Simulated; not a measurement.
# Cs4O8Rh2Si2, a composed functional: a self-consistent calculation at fixed positions

Program: an electronic-structure code (development build), plane waves with its own PAW datasets. The cell is a known structure type with other elements put in, at an estimated volume. It was generated, and needn't be a real material.

## Input

Lengths are in Å, energies in eV and positions fractional. Keys for the starting density, mixing and convergence are left out.

```yaml
crystal:
  lattice:
    - [5.81657, 0.0, 0.0]
    - [2.908285, -6.207503, 0.0]
    - [0.0, 0.0, -8.145195]
  atoms:
    - { symbol: Cs, position: [0.0739, 0.8522, 0.7698] }
    - { symbol: Cs, position: [0.9261, 0.1478, 0.2698] }
    - { symbol: Cs, position: [0.5915, 0.817, 0.4201] }
    - { symbol: Cs, position: [0.4085, 0.183, 0.9201] }
    - { symbol: O, position: [0.646, 0.708, 0.79] }
    - { symbol: O, position: [0.354, 0.292, 0.29] }
    - { symbol: Rh, position: [0.7935, 0.413, 0.6921] }
    - { symbol: Rh, position: [0.2065, 0.587, 0.1921] }
    - { symbol: Si, position: [0.6977, 0.6046, 0.9795] }
    - { symbol: Si, position: [0.3023, 0.3954, 0.4795] }
    - { symbol: O, position: [0.4335, 0.683, 0.08] }
    - { symbol: O, position: [0.5665, 0.317, 0.58] }
    - { symbol: O, position: [0.8835, 0.683, 0.08] }
    - { symbol: O, position: [0.1165, 0.317, 0.58] }
    - { symbol: O, position: [0.827, 0.346, 0.942] }
    - { symbol: O, position: [0.173, 0.654, 0.442] }
kpoints:
  mp_grid: { grid: [4, 3, 3], shift: [0.0, 0.5, 0.0] }
magnetization:
  spin_polarized: false
scf:
  occupations: { method: fermi_dirac }
  lower_state_search: "off"
hamiltonian:
  pseudopotentials: { kind: paw }
  xc: { exchange: b88, correlation: lyp }
basis:
  ecutwfc: 420
```

## Result

- Free energy: -41430.0006 eV per cell, -2589.3750 eV per atom (its zero depends on the PAW datasets)
- Energy extrapolated to zero smearing: -41429.7607 eV per cell
- Valence electrons: 126
- k-points at the start of the run: 14
- Spin: not polarised

Electrons near each atom are the smooth valence density's integral over a sphere (radii in Å: Cs 1.40, O 0.95, Rh 1.40, Si 1.40). The spheres may overlap, only waves up to 11 Å⁻¹ are summed, and the values aren't ionic charges.

| Atom | Electrons |
|---|---|
| Cs 1 | 6.71 |
| Cs 2 | 6.71 |
| Cs 3 | 6.72 |
| Cs 4 | 6.72 |
| O 5 | 5.80 |
| O 6 | 5.80 |
| Rh 7 | 16.66 |
| Rh 8 | 16.66 |
| Si 9 | 7.27 |
| Si 10 | 7.27 |
| O 11 | 5.85 |
| O 12 | 5.85 |
| O 13 | 5.85 |
| O 14 | 5.85 |
| O 15 | 5.81 |
| O 16 | 5.81 |

Long-wave Fourier components of the smooth valence density, as its integral over the cell times exp(-iG·r), in electrons:

| h k l | d, Å | Re | Im |
|---|---|---|---|
| 0 1 0 | 6.207 | -35.4 | 0.00 |
| 1 0 0 | 5.267 | 3.29 | 0.00 |
| 1 1 0 | 5.267 | 3.29 | 0.00 |
| 0 1 1 | 4.937 | 11.9 | 11.6 |
| 0 1 -1 | 4.937 | -11.9 | 11.6 |
| 1 0 1 | 4.423 | -27.7 | 2.49 |
| 1 0 -1 | 4.423 | 27.7 | 2.49 |
| 1 1 1 | 4.423 | 27.7 | -2.49 |
| 1 1 -1 | 4.423 | -27.7 | -2.49 |
| 0 0 2 | 4.073 | -10.1 | -11.6 |
| 0 1 2 | 3.405 | 3.85 | 18.4 |
| 0 1 -2 | 3.405 | 3.85 | -18.4 |
| 1 2 0 | 3.372 | -10.1 | 0.00 |
| 1 -1 0 | 3.372 | -10.1 | 0.00 |

This state isn't known to be the ground state.
